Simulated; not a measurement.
# Si2O6La4, PBE: a self-consistent calculation at fixed positions

Program: an electronic-structure code (development build), plane waves with its own PAW datasets. The cell is a known structure type with other elements put in, then strained and with its atoms displaced. It was generated, and needn't be a real material.

## Input

Lengths are in Å, energies in eV and positions fractional. Keys for the starting density, mixing and convergence are left out.

```yaml
crystal:
  lattice:
    - [-0.133494, 6.393856, 0.066753]
    - [5.83146, -3.312571, 0.052141]
    - [-0.078876, -0.053336, -5.271623]
  atoms:
    - { symbol: Si, position: [0.156865, 0.01486, 0.442427] }
    - { symbol: Si, position: [0.82918, 0.009374, 0.955477] }
    - { symbol: O, position: [0.418556, 0.265812, 0.50635] }
    - { symbol: O, position: [0.571254, 0.728986, 0.000189] }
    - { symbol: O, position: [0.156117, 0.757495, 0.490783] }
    - { symbol: O, position: [0.828799, 0.251874, 0.020608] }
    - { symbol: La, position: [0.483629, 0.294194, 0.012551] }
    - { symbol: La, position: [0.488961, 0.659454, 0.50109] }
    - { symbol: La, position: [0.161391, 0.647234, 0.006994] }
    - { symbol: La, position: [0.847111, 0.345701, 0.50659] }
    - { symbol: O, position: [0.070517, 0.007972, 0.11467] }
    - { symbol: O, position: [0.926612, 0.991459, 0.598953] }
kpoints:
  mp_grid: { grid: [4, 3, 4], shift: [0.5, 0.0, 0.5] }
magnetization:
  spin_polarized: false
scf:
  occupations: { method: fermi_dirac }
  lower_state_search: "off"
hamiltonian:
  pseudopotentials: { kind: paw }
  xc: pbe
basis:
  ecutwfc: 420
```

## Result

- Free energy: -29684.6938 eV per cell, -2473.7245 eV per atom (its zero depends on the PAW datasets)
- Energy extrapolated to zero smearing: -29684.5447 eV per cell
- Valence electrons: 88
- k-points at the start of the run: 24
- Spin: not polarised

Electrons near each atom are the smooth valence density's integral over a sphere (radii in Å: Si 1.40, O 0.95, La 1.40). The spheres may overlap, only waves up to 11 Å⁻¹ are summed, and the values aren't ionic charges.

| Atom | Electrons |
|---|---|
| Si 1 | 5.99 |
| Si 2 | 5.20 |
| O 3 | 5.79 |
| O 4 | 5.71 |
| O 5 | 5.74 |
| O 6 | 5.83 |
| La 7 | 8.41 |
| La 8 | 8.37 |
| La 9 | 8.44 |
| La 10 | 8.42 |
| O 11 | 5.84 |
| O 12 | 5.82 |

Long-wave Fourier components of the smooth valence density, as its integral over the cell times exp(-iG·r), in electrons:

| h k l | d, Å | Re | Im |
|---|---|---|---|
| 0 1 0 | 5.759 | -0.82 | -1.58 |
| 1 -1 0 | 5.688 | 0.52 | 0.21 |
| 1 0 0 | 5.491 | 1.42 | -1.43 |
| 0 0 1 | 5.269 | -0.34 | -1.98 |
| 0 1 -1 | 3.948 | 1.18 | -1.06 |
| 1 -1 -1 | 3.873 | 1.86 | 3.08 |
| 1 0 -1 | 3.866 | 2.48 | 3.38 |
| 1 -1 1 | 3.857 | -5.20 | 3.54 |
| 0 1 1 | 3.830 | -0.02 | -1.74 |
| 1 0 1 | 3.741 | -4.80 | 2.15 |
| 1 -2 0 | 3.353 | 24.1 | -1.97 |
| 1 1 0 | 3.232 | 20.5 | 0.91 |
| 2 -1 0 | 3.194 | -19.6 | -1.22 |
| 0 2 0 | 2.880 | -13.9 | -1.48 |

This state isn't known to be the ground state.
